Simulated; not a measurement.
# Si2Ce, r2SCAN +U with spin-orbit coupling: a self-consistent calculation at fixed positions

Program: an electronic-structure code (development build), plane waves with its own PAW datasets. The cell is a known structure type with other elements put in, at an estimated volume. It was generated, and needn't be a real material.

## Input

Lengths are in Å, energies in eV and positions fractional. Keys for the starting density, mixing and convergence are left out.

```yaml
crystal:
  lattice:
    - [3.933689, 0.0, 0.0]
    - [-1.966844, 3.406677, 0.0]
    - [0.0, 0.0, 4.23154]
  atoms:
    - { symbol: Si, position: [0.3333, 0.6667, 0.5] }
    - { symbol: Si, position: [0.6666, 0.3333, 0.5] }
    - { symbol: Ce, position: [0.0, 0.0, 0.0] }
kpoints:
  mp_grid: { grid: [5, 5, 4], shift: [0.0, 0.0, 0.0] }
magnetization:
  noncollinear: true
  spin_orbit: true
scf:
  occupations: { method: fermi_dirac }
hamiltonian:
  pseudopotentials: { kind: paw_fr }
  xc: r2scan
  hubbard:
    projectors: all-electron-ortho-atomic
    sites: [{ species: Ce, l: f, u_eff: 5.17 }]
basis:
  ecutwfc: 500
```

## Result

- Free energy: -7852.7339 eV per cell, -2617.5780 eV per atom (its zero depends on the PAW datasets)
- Energy extrapolated to zero smearing: -7852.6860 eV per cell
- Valence electrons: 20
- k-points at the start of the run: 27
- Spin: spinor wavefunctions, with every site's spin moment under 0.01 μB

Electrons near each atom are the smooth valence density's integral over a sphere (radii in Å: Si 1.40, Ce 1.40). The spheres may overlap, only waves up to 11 Å⁻¹ are summed, and the values aren't ionic charges.

| Atom | Electrons |
|---|---|
| Si 1 | 3.84 |
| Si 2 | 3.84 |
| Ce 3 | 9.36 |

Eigenvalues of the Hubbard occupation matrices (spin and orbital together):

- Ce 3 4f: 0.01 0.01 0.01 0.01 0.01 0.01 0.01 0.01 0.02 0.02 0.02 0.02 0.38 0.38

Long-wave Fourier components of the smooth valence density, as the integral over the cell of the density times exp(-iG·r), in electrons:

| h k l | d, Å | Re | Im |
|---|---|---|---|
| 0 0 1 | 4.231 | 2.82 | 0.00 |
| 0 1 0 | 3.407 | 3.97 | 0.00 |
| 1 0 0 | 3.407 | 3.98 | 0.00 |
| 1 -1 0 | 3.407 | 3.98 | 0.00 |
| 0 1 1 | 2.654 | 4.20 | 0.00 |
| 0 1 -1 | 2.654 | 4.20 | 0.00 |
| 1 0 1 | 2.654 | 4.20 | 0.00 |
| 1 0 -1 | 2.654 | 4.20 | 0.00 |
| 1 -1 1 | 2.654 | 4.20 | 0.00 |
| 1 -1 -1 | 2.654 | 4.20 | 0.00 |
| 0 0 2 | 2.116 | 1.96 | 0.00 |
| 1 1 0 | 1.967 | 1.28 | 0.00 |
| 1 -2 0 | 1.967 | 1.28 | 0.00 |
| 2 -1 0 | 1.967 | 1.31 | 0.00 |

A later search on this cell and these settings reached a state 435 meV per atom lower, so the state above isn't the ground state. An open f shell has many self-consistent states, and a run often ends in a higher one.
